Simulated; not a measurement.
# TbSn5Mn6, a composed functional: a self-consistent calculation at fixed positions

Program: an electronic-structure code (development build), plane waves with its own PAW datasets. The cell is a crystal's, with a point defect. It was generated, and needn't be a real material.

## Input

Lengths are in Å, energies in eV and positions fractional. Keys for the starting density, mixing and convergence are left out.

```yaml
crystal:
  lattice:
    - [2.859848, 4.766984, 0.031583]
    - [-2.735083, 4.694951, 0.014009]
    - [0.028673, 0.042949, 8.935238]
  atoms:
    - { symbol: Tb, position: [0.01234, 0.990689, 0.995113] }
    - { symbol: Sn, position: [0.650023, 0.668533, 0.491475] }
    - { symbol: Sn, position: [0.339404, 0.332895, 0.002289] }
    - { symbol: Sn, position: [0.665645, 0.661494, 0.002312] }
    - { symbol: Sn, position: [0.998625, 0.016197, 0.66] }
    - { symbol: Sn, position: [0.999947, 0.005608, 0.339882] }
    - { symbol: Mn, position: [0.513536, 0.500493, 0.758478] }
    - { symbol: Mn, position: [0.482551, 0.006876, 0.752978] }
    - { symbol: Mn, position: [0.009499, 0.500218, 0.748113] }
    - { symbol: Mn, position: [0.001249, 0.4841, 0.246604] }
    - { symbol: Mn, position: [0.496118, 0.991645, 0.244943] }
    - { symbol: Mn, position: [0.516522, 0.493425, 0.24471] }
kpoints:
  mp_grid: { grid: [4, 4, 2], shift: [0.0, 0.0, 0.0] }
magnetization:
  spin_polarized: false
scf:
  occupations: { method: fermi_dirac }
  lower_state_search: "off"
hamiltonian:
  pseudopotentials: { kind: paw }
  xc: { exchange: { pbe: 0.73, slater: 0.27 }, correlation: vwn5 }
basis:
  ecutwfc: 420
```

## Result

- Free energy: -63485.9726 eV per cell, -5290.4977 eV per atom (its zero depends on the PAW datasets)
- Energy extrapolated to zero smearing: -63485.2056 eV per cell
- Valence electrons: 179
- k-points at the start of the run: 20
- Spin: not polarised

Electrons near each atom are the smooth valence density's integral over a sphere (radii in Å: Tb 1.40, Sn 1.40, Mn 1.40). The spheres may overlap, only waves up to 11 Å⁻¹ are summed, and the values aren't ionic charges.

| Atom | Electrons |
|---|---|
| Tb 1 | 16.96 |
| Sn 2 | 12.34 |
| Sn 3 | 12.52 |
| Sn 4 | 12.54 |
| Sn 5 | 12.37 |
| Sn 6 | 12.35 |
| Mn 7 | 14.44 |
| Mn 8 | 14.38 |
| Mn 9 | 14.34 |
| Mn 10 | 14.42 |
| Mn 11 | 14.45 |
| Mn 12 | 14.49 |

Long-wave Fourier components of the smooth valence density, as its integral over the cell times exp(-iG·r), in electrons:

| h k l | d, Å | Re | Im |
|---|---|---|---|
| 0 0 1 | 8.935 | 18.9 | -0.54 |
| 1 0 0 | 4.870 | -6.24 | 7.83 |
| 0 1 0 | 4.761 | -5.20 | 7.06 |
| 1 1 0 | 4.730 | -3.36 | -15.8 |
| 0 0 2 | 4.467 | -37.7 | 0.78 |
| 1 0 1 | 4.295 | -0.66 | -8.34 |
| 1 0 -1 | 4.258 | -5.36 | -10.2 |
| 0 1 -1 | 4.202 | -3.24 | -8.31 |
| 0 1 1 | 4.201 | -2.39 | -6.76 |
| 1 1 1 | 4.197 | -3.41 | 10.3 |
| 1 1 -1 | 4.164 | -0.01 | 8.78 |
| 1 0 2 | 3.309 | 11.7 | 5.90 |
| 1 0 -2 | 3.276 | 13.0 | 6.68 |
| 1 1 2 | 3.263 | 15.4 | -1.91 |

This state isn't known to be the ground state.
